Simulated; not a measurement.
# Li3P, r2SCAN: a self-consistent calculation at fixed positions

Program: an electronic-structure code (development build), plane waves with its own PAW datasets. The cell is a known structure type with other elements put in, at an estimated volume. It was generated, and needn't be a real material.

## Input

Lengths are in Å, energies in eV and positions fractional. Keys for the starting density, mixing and convergence are left out.

```yaml
crystal:
  lattice:
    - [1.945937, 3.370468, 0.0]
    - [-1.945948, 3.370468, 0.0]
    - [0.0, 0.0, 4.107481]
  atoms:
    - { symbol: Li, position: [0.0, 0.0, 0.5] }
    - { symbol: Li, position: [0.3333, 0.3334, 0.0] }
    - { symbol: Li, position: [0.6666, 0.6667, 0.0] }
    - { symbol: P, position: [0.0, 0.0, 0.0] }
kpoints:
  mp_grid: { grid: [5, 5, 5], shift: [0.0, 0.0, 0.5] }
magnetization:
  spin_polarized: false
scf:
  occupations: { method: fermi_dirac, width: 0.0221 }
  lower_state_search: "off"
hamiltonian:
  pseudopotentials: { kind: paw }
  xc: r2scan
basis:
  ecutwfc: 500
```

## Result

- Free energy: -1375.9929 eV per cell, -343.9982 eV per atom (its zero depends on the PAW datasets)
- Energy extrapolated to zero smearing: -1375.9929 eV per cell
- Valence electrons: 14
- k-points at the start of the run: 27
- Spin: not polarised

Electrons near each atom are the smooth valence density's integral over a sphere (radii in Å: Li 1.40, P 1.39). The spheres may overlap, only waves up to 11 Å⁻¹ are summed, and the values aren't ionic charges.

| Atom | Electrons |
|---|---|
| Li 1 | 3.45 |
| Li 2 | 3.48 |
| Li 3 | 3.48 |
| P 4 | 4.97 |

Long-wave Fourier components of the smooth valence density, as its integral over the cell times exp(-iG·r), in electrons:

| h k l | d, Å | Re | Im |
|---|---|---|---|
| 0 0 1 | 4.107 | 5.52 | 0.00 |
| 0 1 0 | 3.370 | 2.46 | 0.00 |
| 1 0 0 | 3.370 | 2.46 | 0.00 |
| 1 1 0 | 3.370 | 2.46 | 0.00 |
| 0 1 1 | 2.606 | -2.19 | 0.00 |
| 0 1 -1 | 2.606 | -2.19 | 0.00 |
| 1 0 1 | 2.606 | -2.19 | 0.00 |
| 1 0 -1 | 2.606 | -2.19 | 0.00 |
| 1 1 1 | 2.606 | -2.19 | 0.00 |
| 1 1 -1 | 2.606 | -2.19 | 0.00 |
| 0 0 2 | 2.054 | 4.87 | 0.00 |
| 1 -1 0 | 1.946 | 4.55 | 0.00 |
| 1 2 0 | 1.946 | 4.55 | 0.00 |
| 2 1 0 | 1.946 | 4.55 | 0.00 |

This state isn't known to be the ground state.
